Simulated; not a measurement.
# H4Rh4As4, r2SCAN: a self-consistent calculation at fixed positions

Program: an electronic-structure code (development build), plane waves with its own PAW datasets. The cell is a known structure type with other elements put in, then strained and with its atoms displaced. It was generated, and needn't be a real material.

## Input

Lengths are in Å, energies in eV and positions fractional. Keys for the starting density, mixing and convergence are left out.

```yaml
crystal:
  lattice:
    - [5.727442, 0.117851, 0.023442]
    - [0.074598, 3.579418, 0.018546]
    - [0.027843, 0.034799, 6.733324]
  atoms:
    - { symbol: H, position: [0.856245, 0.233059, 0.064324] }
    - { symbol: H, position: [0.647319, 0.663794, 0.595367] }
    - { symbol: H, position: [0.334969, 0.259506, 0.413927] }
    - { symbol: H, position: [0.136253, 0.710644, 0.939485] }
    - { symbol: Rh, position: [0.01488, 0.222645, 0.71255] }
    - { symbol: Rh, position: [0.516404, 0.754427, 0.144589] }
    - { symbol: Rh, position: [0.439863, 0.271374, 0.823645] }
    - { symbol: Rh, position: [0.067415, 0.705571, 0.314887] }
    - { symbol: As, position: [0.227421, 0.284884, 0.107203] }
    - { symbol: As, position: [0.223088, 0.769096, 0.576399] }
    - { symbol: As, position: [0.720472, 0.316819, 0.352352] }
    - { symbol: As, position: [0.7973, 0.766836, 0.877351] }
kpoints:
  mp_grid: { grid: [3, 5, 3], shift: [0.5, 0.0, 0.0] }
magnetization:
  spin_polarized: false
scf:
  occupations: { method: fermi_dirac }
  lower_state_search: "off"
hamiltonian:
  pseudopotentials: { kind: paw }
  xc: r2scan
basis:
  ecutwfc: 500
```

## Result

- Free energy: -45175.5107 eV per cell, -3764.6259 eV per atom (its zero depends on the PAW datasets)
- Energy extrapolated to zero smearing: -45175.4131 eV per cell
- Valence electrons: 132
- k-points at the start of the run: 23
- Spin: not polarised

Electrons near each atom are the smooth valence density's integral over a sphere (radii in Å: H 0.66, Rh 1.40, As 1.40). The spheres may overlap, only waves up to 11 Å⁻¹ are summed, and the values aren't ionic charges.

| Atom | Electrons |
|---|---|
| H 1 | 0.56 |
| H 2 | 0.54 |
| H 3 | 0.55 |
| H 4 | 0.58 |
| Rh 5 | 16.75 |
| Rh 6 | 16.59 |
| Rh 7 | 16.42 |
| Rh 8 | 17.00 |
| As 9 | 14.79 |
| As 10 | 15.19 |
| As 11 | 14.15 |
| As 12 | 14.36 |

Long-wave Fourier components of the smooth valence density, as its integral over the cell times exp(-iG·r), in electrons:

| h k l | d, Å | Re | Im |
|---|---|---|---|
| 0 0 1 | 6.733 | 6.94 | -1.11 |
| 1 0 0 | 5.724 | 5.37 | -12.0 |
| 1 0 1 | 4.378 | -15.9 | 8.84 |
| 1 0 -1 | 4.344 | -17.8 | -1.65 |
| 0 1 0 | 3.577 | -7.51 | 0.79 |
| 0 0 2 | 3.366 | -20.9 | 3.00 |
| 0 1 1 | 3.172 | 13.4 | 5.39 |
| 0 1 -1 | 3.146 | -11.4 | -12.7 |
| 1 1 0 | 3.091 | -0.93 | 2.52 |
| 1 -1 0 | 2.978 | 3.54 | -3.38 |
| 1 0 2 | 2.912 | -32.9 | -1.23 |
| 1 0 -2 | 2.892 | 22.1 | -7.27 |
| 2 0 0 | 2.862 | -1.71 | -8.88 |
| 1 1 1 | 2.823 | -30.9 | -3.80 |

This state isn't known to be the ground state.
